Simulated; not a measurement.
# Al16Sr4, PBE: a self-consistent calculation at fixed positions

Program: an electronic-structure code (development build), plane waves with its own PAW datasets. The cell is a slab in vacuum. It was generated, and needn't be a real material.

## Input

Lengths are in Å, energies in eV and positions fractional. Keys for the starting density, mixing and convergence are left out.

```yaml
crystal:
  lattice:
    - [4.453945, 0.0, 0.0]
    - [-0.057089, -4.592646, 0.0]
    - [0.0, 0.0, 34.58809]
  atoms:
    - { symbol: Al, position: [0.722387, 0.234442, 0.13893] }
    - { symbol: Al, position: [0.175359, 0.7586, 0.296296] }
    - { symbol: Al, position: [0.622304, 0.168443, 0.455464] }
    - { symbol: Al, position: [0.083885, 0.658877, 0.610128] }
    - { symbol: Al, position: [0.153875, 0.666098, 0.132721] }
    - { symbol: Al, position: [0.624223, 0.207141, 0.295229] }
    - { symbol: Al, position: [0.149075, 0.700338, 0.452424] }
    - { symbol: Al, position: [0.547456, 0.172815, 0.611561] }
    - { symbol: Al, position: [0.643666, 0.681435, 0.087955] }
    - { symbol: Al, position: [0.167917, 0.140944, 0.251145] }
    - { symbol: Al, position: [0.677918, 0.652285, 0.404389] }
    - { symbol: Al, position: [0.139974, 0.167974, 0.563874] }
    - { symbol: Al, position: [0.691249, 0.666702, 0.02328] }
    - { symbol: Al, position: [0.143794, 0.183301, 0.184261] }
    - { symbol: Al, position: [0.647682, 0.681609, 0.338221] }
    - { symbol: Al, position: [0.157532, 0.189789, 0.503127] }
    - { symbol: Sr, position: [0.17201, 0.195066, 0.057272] }
    - { symbol: Sr, position: [0.610052, 0.711178, 0.214594] }
    - { symbol: Sr, position: [0.107387, 0.233341, 0.3716] }
    - { symbol: Sr, position: [0.587053, 0.674121, 0.53208] }
kpoints:
  mp_grid: { grid: [4, 4, 1], shift: [0.5, 0.0, 0.0] }
magnetization:
  spin_polarized: false
scf:
  occupations: { method: fermi_dirac }
  lower_state_search: "off"
hamiltonian:
  pseudopotentials: { kind: paw }
  xc: pbe
basis:
  ecutwfc: 420
```

## Result

- Free energy: -22773.5643 eV per cell, -1138.6782 eV per atom (its zero depends on the PAW datasets)
- Energy extrapolated to zero smearing: -22773.4052 eV per cell
- Valence electrons: 88
- k-points at the start of the run: 8
- Spin: not polarised

Electrons near each atom are the smooth valence density's integral over a sphere (radii in Å: Al 1.40, Sr 1.40). The spheres may overlap, only waves up to 11 Å⁻¹ are summed, and the values aren't ionic charges.

| Atom | Electrons |
|---|---|
| Al 1 | 2.00 |
| Al 2 | 2.11 |
| Al 3 | 1.91 |
| Al 4 | 1.75 |
| Al 5 | 1.97 |
| Al 6 | 2.03 |
| Al 7 | 1.91 |
| Al 8 | 1.80 |
| Al 9 | 2.24 |
| Al 10 | 2.33 |
| Al 11 | 2.18 |
| Al 12 | 2.37 |
| Al 13 | 1.94 |
| Al 14 | 2.21 |
| Al 15 | 2.28 |
| Al 16 | 2.31 |
| Sr 17 | 8.05 |
| Sr 18 | 8.08 |
| Sr 19 | 8.10 |
| Sr 20 | 8.09 |

Long-wave Fourier components of the smooth valence density, as its integral over the cell times exp(-iG·r), in electrons:

| h k l | d, Å | Re | Im |
|---|---|---|---|
| 0 0 1 | 34.588 | -16.2 | -37.0 |
| 0 0 2 | 17.294 | 11.1 | -12.1 |
| 0 0 3 | 11.529 | -3.93 | -1.08 |
| 0 0 4 | 8.647 | 0.60 | -13.4 |
| 0 0 5 | 6.918 | 5.15 | -0.09 |
| 0 0 6 | 5.765 | -3.38 | -19.5 |
| 0 0 7 | 4.941 | -13.9 | 1.50 |
| 0 1 0 | 4.593 | -1.75 | -0.58 |
| 0 1 1 | 4.553 | 1.33 | -3.29 |
| 0 1 -1 | 4.553 | 3.38 | -2.80 |
| 1 0 0 | 4.454 | -2.21 | -2.64 |
| 0 1 2 | 4.439 | 3.33 | -2.59 |
| 0 1 -2 | 4.439 | -5.69 | -3.81 |
| 1 0 1 | 4.417 | 2.05 | -2.62 |

This state isn't known to be the ground state.
